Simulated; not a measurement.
# K2Au8Sn4, a composed functional: a self-consistent calculation at fixed positions

Program: an electronic-structure code (development build), plane waves with its own PAW datasets. The cell matches entry 7209420 of the Crystallography Open Database, at 1.047 times its volume per atom.

## Input

Lengths are in Å, energies in eV and positions fractional. Keys for the starting density, mixing and convergence are left out.

```yaml
crystal:
  lattice:
    - [-4.491406, 4.491406, 4.151771]
    - [4.491406, -4.491406, 4.151771]
    - [4.491406, 4.491406, -4.151771]
  atoms:
    - { symbol: K, position: [0.5, 0.0, 0.5] }
    - { symbol: K, position: [0.0, 0.5, 0.5] }
    - { symbol: Au, position: [0.2426, 0.2303, 0.3027] }
    - { symbol: Au, position: [0.7697, 0.0724, 0.0123] }
    - { symbol: Au, position: [0.9276, 0.9399, 0.6973] }
    - { symbol: Au, position: [0.0601, 0.7574, 0.9877] }
    - { symbol: Au, position: [0.7426, 0.4399, 0.0123] }
    - { symbol: Au, position: [0.2697, 0.2574, 0.6973] }
    - { symbol: Au, position: [0.4276, 0.7303, 0.9877] }
    - { symbol: Au, position: [0.5601, 0.5724, 0.3027] }
    - { symbol: Sn, position: [0.606, 0.606, 0.712] }
    - { symbol: Sn, position: [0.394, 0.106, 0.0] }
    - { symbol: Sn, position: [0.894, 0.894, 0.288] }
    - { symbol: Sn, position: [0.106, 0.394, 0.0] }
kpoints:
  mp_grid: { grid: [3, 3, 3], shift: [0.0, 0.0, 0.0] }
magnetization:
  spin_polarized: false
scf:
  occupations: { method: fermi_dirac }
  lower_state_search: "off"
hamiltonian:
  pseudopotentials: { kind: paw }
  xc:
    exchange: { pbe: { weight: 1.0, kappa: 0.844, mu: 0.1521 } }
    correlation: lyp
basis:
  ecutwfc: 420
```

## Result

- Free energy: -131103.1632 eV per cell, -9364.5117 eV per atom (its zero depends on the PAW datasets)
- Energy extrapolated to zero smearing: -131103.0678 eV per cell
- Valence electrons: 226
- k-points at the start of the run: 6
- Spin: not polarised

Electrons near each atom are the smooth valence density's integral over a sphere (radii in Å: K 1.40, Au 1.40, Sn 1.40). The spheres may overlap, only waves up to 11 Å⁻¹ are summed, and the values aren't ionic charges.

| Atom | Electrons |
|---|---|
| K 1 | 7.84 |
| K 2 | 7.84 |
| Au 3 | 17.87 |
| Au 4 | 17.87 |
| Au 5 | 17.87 |
| Au 6 | 17.87 |
| Au 7 | 17.87 |
| Au 8 | 17.87 |
| Au 9 | 17.87 |
| Au 10 | 17.87 |
| Sn 11 | 12.24 |
| Sn 12 | 12.24 |
| Sn 13 | 12.24 |
| Sn 14 | 12.24 |

Long-wave Fourier components of the smooth valence density, as its integral over the cell times exp(-iG·r), in electrons:

| h k l | d, Å | Re | Im |
|---|---|---|---|
| 0 0 1 | 6.352 | 48.8 | 0.00 |
| 1 -1 0 | 6.352 | 48.8 | 0.00 |
| 1 -1 1 | 4.491 | -36.3 | 0.00 |
| 1 -1 -1 | 4.491 | -36.3 | 0.00 |
| 1 1 -1 | 4.152 | 28.3 | 0.00 |
| 0 1 1 | 3.616 | -3.89 | 13.6 |
| 0 1 -2 | 3.616 | 3.89 | 13.6 |
| 1 0 1 | 3.616 | 3.89 | 13.6 |
| 1 0 -2 | 3.616 | -3.89 | 13.6 |
| 1 -2 0 | 3.616 | 3.89 | 13.6 |
| 1 -2 1 | 3.616 | -3.89 | 13.6 |
| 2 -1 0 | 3.616 | -3.89 | -13.6 |
| 2 -1 -1 | 3.616 | 3.89 | -13.6 |
| 0 2 -1 | 3.475 | -8.40 | 0.00 |

This state isn't known to be the ground state.
